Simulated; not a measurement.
# O3SnCe2, PBEsol: a self-consistent calculation at fixed positions

Program: an electronic-structure code (development build), plane waves with its own PAW datasets. The cell is a crystal's, with a point defect. It was generated, and needn't be a real material.

## Input

Lengths are in Å, energies in eV and positions fractional. Keys for the starting density, mixing and convergence are left out.

```yaml
crystal:
  lattice:
    - [3.016837, 1.757281, 4.65819]
    - [-2.766236, 1.619125, 4.550855]
    - [0.005654, -3.349142, 4.594633]
  atoms:
    - { symbol: O, position: [0.98476, 0.991406, 0.549339] }
    - { symbol: O, position: [0.491145, 0.992672, 0.000474] }
    - { symbol: O, position: [0.02131, 0.496213, 0.965806] }
    - { symbol: Sn, position: [0.767798, 0.74801, 0.761133] }
    - { symbol: Ce, position: [0.990321, 0.015659, 0.960752] }
    - { symbol: Ce, position: [0.502665, 0.507417, 0.533907] }
kpoints:
  mp_grid: { grid: [4, 4, 4], shift: [0.0, 0.0, 0.0] }
magnetization:
  spin_polarized: true
  magnetic_field: -150.48
scf:
  occupations: { method: fermi_dirac }
hamiltonian:
  pseudopotentials: { kind: paw }
  xc: pbesol
basis:
  ecutwfc: 420
```

## Result

- Free energy: -20603.2591 eV per cell, -3433.8765 eV per atom (its zero depends on the PAW datasets)
- Energy extrapolated to zero smearing: -20603.0032 eV per cell
- Valence electrons: 56
- k-points at the start of the run: 36
- Spin: collinear
- Total spin moment of the cell: about -3.2 μB

Electrons near each atom are the smooth valence density's integral over a sphere (radii in Å: O 0.95, Sn 1.40, Ce 1.40). The spheres may overlap, only waves up to 11 Å⁻¹ are summed, and the values aren't ionic charges. The spin moments are the program's own, from other spheres that don't overlap.

| Atom | Electrons | Spin moment, μB |
|---|---|---|
| O 1 | 5.68 | 0.01 |
| O 2 | 5.58 | 0.00 |
| O 3 | 5.66 | 0.00 |
| Sn 4 | 13.21 | 0.00 |
| Ce 5 | 9.24 | -1.07 |
| Ce 6 | 9.20 | -1.19 |

Long-wave Fourier components of the smooth valence density, as its integral over the cell times exp(-iG·r), in electrons:

| h k l | d, Å | Re | Im |
|---|---|---|---|
| 1 0 0 | 4.850 | 6.58 | 11.0 |
| 0 0 1 | 4.724 | 6.27 | 17.2 |
| 1 1 1 | 4.599 | -17.7 | -6.96 |
| 0 1 0 | 4.582 | 5.20 | 10.6 |
| 1 1 0 | 4.071 | -1.74 | 0.95 |
| 1 0 1 | 4.058 | -2.06 | 3.42 |
| 0 1 1 | 4.043 | -1.83 | -0.04 |
| 1 0 -1 | 2.963 | 12.7 | -3.89 |
| 2 1 1 | 2.906 | 11.5 | -0.94 |
| 1 -1 0 | 2.888 | 12.2 | 0.67 |
| 0 1 -1 | 2.843 | 12.0 | -0.59 |
| 1 1 2 | 2.842 | 10.4 | -5.56 |
| 1 2 1 | 2.783 | 11.1 | -1.47 |
| 2 1 0 | 2.515 | 2.51 | -3.87 |

This state isn't known to be the ground state. An open f shell has many self-consistent states, and a run often ends in a higher one.
